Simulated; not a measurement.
# GdNi2Si2, PBE: a self-consistent calculation at fixed positions

Program: an electronic-structure code (development build), plane waves with its own PAW datasets. The cell is a known structure type with other elements put in, then strained and with its atoms displaced. It was generated, and needn't be a real material.

## Input

Lengths are in Å, energies in eV and positions fractional. Keys for the starting density, mixing and convergence are left out.

```yaml
crystal:
  lattice:
    - [-0.0664, 3.956631, 0.085504]
    - [4.082002, -0.0664, -0.073894]
    - [2.096328, 1.84268, -4.750796]
  atoms:
    - { symbol: Gd, position: [0.02043, 0.006337, 0.947248] }
    - { symbol: Ni, position: [0.754638, 0.246809, 0.490357] }
    - { symbol: Ni, position: [0.327931, 0.792087, 0.508842] }
    - { symbol: Si, position: [0.359293, 0.374296, 0.231966] }
    - { symbol: Si, position: [0.59456, 0.606862, 0.774264] }
kpoints:
  mp_grid: { grid: [5, 5, 4], shift: [0.5, 0.5, 0.0] }
magnetization:
  spin_polarized: false
scf:
  occupations: { method: fermi_dirac }
  lower_state_search: "off"
hamiltonian:
  pseudopotentials: { kind: paw }
  xc: pbe
basis:
  ecutwfc: 420
```

## Result

- Free energy: -22278.8457 eV per cell, -4455.7691 eV per atom (its zero depends on the PAW datasets)
- Energy extrapolated to zero smearing: -22278.4085 eV per cell
- Valence electrons: 62
- k-points at the start of the run: 51
- Spin: not polarised

Electrons near each atom are the smooth valence density's integral over a sphere (radii in Å: Gd 1.40, Ni 1.38, Si 1.40). The spheres may overlap, only waves up to 11 Å⁻¹ are summed, and the values aren't ionic charges.

| Atom | Electrons |
|---|---|
| Gd 1 | 15.93 |
| Ni 2 | 17.89 |
| Ni 3 | 18.06 |
| Si 4 | 3.80 |
| Si 5 | 4.14 |

Long-wave Fourier components of the smooth valence density, as its integral over the cell times exp(-iG·r), in electrons:

| h k l | d, Å | Re | Im |
|---|---|---|---|
| 0 0 1 | 4.751 | -17.9 | 4.53 |
| 0 1 1 | 3.797 | 3.20 | 4.21 |
| 1 0 0 | 3.705 | 3.04 | -0.22 |
| 0 1 0 | 3.700 | 13.9 | -1.15 |
| 1 0 1 | 3.596 | 17.4 | -0.04 |
| 1 -1 0 | 2.885 | -14.3 | 2.95 |
| 1 1 1 | 2.794 | -10.7 | 10.8 |
| 0 1 2 | 2.546 | 14.3 | 4.51 |
| 1 -1 -1 | 2.529 | 32.9 | -7.07 |
| 1 0 -1 | 2.524 | 12.6 | -4.89 |
| 0 1 -1 | 2.459 | 6.54 | -2.84 |
| 1 0 2 | 2.422 | -0.22 | 6.51 |
| 1 1 0 | 2.414 | 29.2 | -9.77 |
| 1 -1 1 | 2.407 | 31.8 | -1.18 |

This state isn't known to be the ground state.
